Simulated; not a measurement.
# NdCuGa3, PBE: a self-consistent calculation at fixed positions

Program: an electronic-structure code (development build), plane waves with its own PAW datasets. The cell matches entry 4344619 of the Crystallography Open Database, at 1.030 times its volume per atom.

## Input

Lengths are in Å, energies in eV and positions fractional. Keys for the starting density, mixing and convergence are left out.

```yaml
crystal:
  lattice:
    - [-2.1302924, 2.1302924, 5.27549541]
    - [2.1302924, -2.1302924, 5.27549541]
    - [2.1302924, 2.1302924, -5.27549541]
  atoms:
    - { symbol: Nd, position: [0.5691, 0.5691, 0.0] }
    - { symbol: Cu, position: [0.1845, 0.1845, 0.0] }
    - { symbol: Ga, position: [0.9572, 0.9572, 0.0] }
    - { symbol: Ga, position: [0.8195, 0.3195, 0.5] }
    - { symbol: Ga, position: [0.3195, 0.8195, 0.5] }
kpoints:
  mp_grid: { grid: [5, 5, 6], shift: [0.0, 0.0, 0.0] }
magnetization:
  spin_polarized: true
scf:
  occupations: { method: fermi_dirac }
hamiltonian:
  pseudopotentials: { kind: paw }
  xc: pbe
basis:
  ecutwfc: 420
```

## Result

- Free energy: -25307.6465 eV per cell, -5061.5293 eV per atom (its zero depends on the PAW datasets)
- Energy extrapolated to zero smearing: -25307.5704 eV per cell
- Valence electrons: 72
- k-points at the start of the run: 48
- Spin: collinear
- Total spin moment of the cell: about 3.4 μB

Electrons near each atom are the smooth valence density's integral over a sphere (radii in Å: Nd 1.40, Cu 1.40, Ga 1.40). The spheres may overlap, only waves up to 11 Å⁻¹ are summed, and the values aren't ionic charges. The spin moments are the program's own, from other spheres that don't overlap.

| Atom | Electrons | Spin moment, μB |
|---|---|---|
| Nd 1 | 11.50 | 3.29 |
| Cu 2 | 18.70 | 0.00 |
| Ga 3 | 12.32 | -0.01 |
| Ga 4 | 12.12 | -0.01 |
| Ga 5 | 12.12 | -0.01 |

Long-wave Fourier components of the smooth valence density, as the integral over the cell of the density times exp(-iG·r), in electrons:

| h k l | d, Å | Re | Im |
|---|---|---|---|
| 1 1 -1 | 5.276 | -9.73 | 2.40 |
| 0 1 0 | 3.951 | 8.57 | -8.41 |
| 0 1 -1 | 3.951 | 8.57 | -8.42 |
| 1 0 0 | 3.951 | 8.57 | -8.41 |
| 1 0 -1 | 3.951 | 8.57 | -8.42 |
| 0 0 1 | 3.013 | 12.0 | 0.00 |
| 1 -1 0 | 3.013 | 12.0 | 0.00 |
| 1 2 -2 | 2.712 | -8.66 | 16.3 |
| 1 2 -1 | 2.712 | -8.66 | 16.3 |
| 2 1 -2 | 2.712 | -8.66 | 16.3 |
| 2 1 -1 | 2.712 | -8.66 | 16.3 |
| 2 2 -2 | 2.638 | -0.87 | -0.92 |
| 0 2 -1 | 2.616 | 12.2 | -22.6 |
| 1 1 0 | 2.616 | 12.2 | -22.6 |

This state isn't known to be the ground state. An open f shell has many self-consistent states, and a run often ends in a higher one.
